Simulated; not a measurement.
# KRu4O8, a composed functional: a self-consistent calculation at fixed positions

Program: an electronic-structure code (development build), plane waves with its own PAW datasets. The cell is strained, with displaced atoms. It was generated, and needn't be a real material.

## Input

Lengths are in Å, energies in eV and positions fractional. Keys for the starting density, mixing and convergence are left out.

```yaml
crystal:
  lattice:
    - [-0.005686, -0.022662, 3.231279]
    - [5.022275, -5.094313, 1.642385]
    - [5.062891, 5.129243, -1.660303]
  atoms:
    - { symbol: K, position: [0.555868, 0.96564, 0.989967] }
    - { symbol: Ru, position: [0.072207, 0.173428, 0.508774] }
    - { symbol: Ru, position: [0.336267, 0.487995, 0.195641] }
    - { symbol: Ru, position: [0.872568, 0.844561, 0.456908] }
    - { symbol: Ru, position: [0.613446, 0.510446, 0.822671] }
    - { symbol: O, position: [0.248633, 0.950684, 0.369364] }
    - { symbol: O, position: [0.180587, 0.658726, 0.957643] }
    - { symbol: O, position: [0.839871, 0.06389, 0.658639] }
    - { symbol: O, position: [0.85341, 0.373421, 0.049978] }
    - { symbol: O, position: [0.213813, 0.401479, 0.705891] }
    - { symbol: O, position: [0.547091, 0.300209, 0.386395] }
    - { symbol: O, position: [0.791217, 0.616584, 0.302048] }
    - { symbol: O, position: [0.410277, 0.67921, 0.601198] }
kpoints:
  mp_grid: { grid: [6, 3, 3], shift: [0.5, 0.0, 0.5] }
magnetization:
  spin_polarized: false
scf:
  occupations: { method: fermi_dirac }
  lower_state_search: "off"
hamiltonian:
  pseudopotentials: { kind: paw }
  xc: { exchange: { rpbe: 0.84, b88: 0.16 }, correlation: vwn5 }
basis:
  ecutwfc: 420
```

## Result

- Free energy: -29917.5141 eV per cell, -2301.3472 eV per atom (its zero depends on the PAW datasets)
- Energy extrapolated to zero smearing: -29917.3503 eV per cell
- Valence electrons: 121
- k-points at the start of the run: 27
- Spin: not polarised

Electrons near each atom are the smooth valence density's integral over a sphere (radii in Å: K 1.40, Ru 1.40, O 0.95). The spheres may overlap, only waves up to 11 Å⁻¹ are summed, and the values aren't ionic charges.

| Atom | Electrons |
|---|---|
| K 1 | 7.84 |
| Ru 2 | 16.01 |
| Ru 3 | 15.55 |
| Ru 4 | 15.75 |
| Ru 5 | 15.97 |
| O 6 | 5.88 |
| O 7 | 5.68 |
| O 8 | 5.76 |
| O 9 | 5.74 |
| O 10 | 5.81 |
| O 11 | 5.80 |
| O 12 | 5.73 |
| O 13 | 5.65 |

Long-wave Fourier components of the smooth valence density, as its integral over the cell times exp(-iG·r), in electrons:

| h k l | d, Å | Re | Im |
|---|---|---|---|
| 0 0 1 | 7.196 | -17.6 | -3.07 |
| 0 1 0 | 7.147 | -15.9 | 1.26 |
| 0 1 -1 | 5.100 | -25.8 | 3.49 |
| 0 1 1 | 5.043 | -20.8 | 2.61 |
| 0 0 2 | 3.598 | 10.8 | 7.49 |
| 0 2 0 | 3.574 | 16.8 | 2.32 |
| 0 1 -2 | 3.228 | 35.2 | -1.67 |
| 0 2 -1 | 3.215 | 12.0 | 1.23 |
| 0 1 2 | 3.199 | 18.4 | 4.29 |
| 0 2 1 | 3.186 | 28.1 | 4.60 |
| 1 1 -1 | 3.093 | -10.2 | -4.61 |
| 1 0 -1 | 3.080 | -11.1 | 1.80 |
| 1 1 0 | 3.074 | 12.1 | 1.94 |
| 1 0 0 | 3.068 | -0.51 | 0.16 |

This state isn't known to be the ground state.
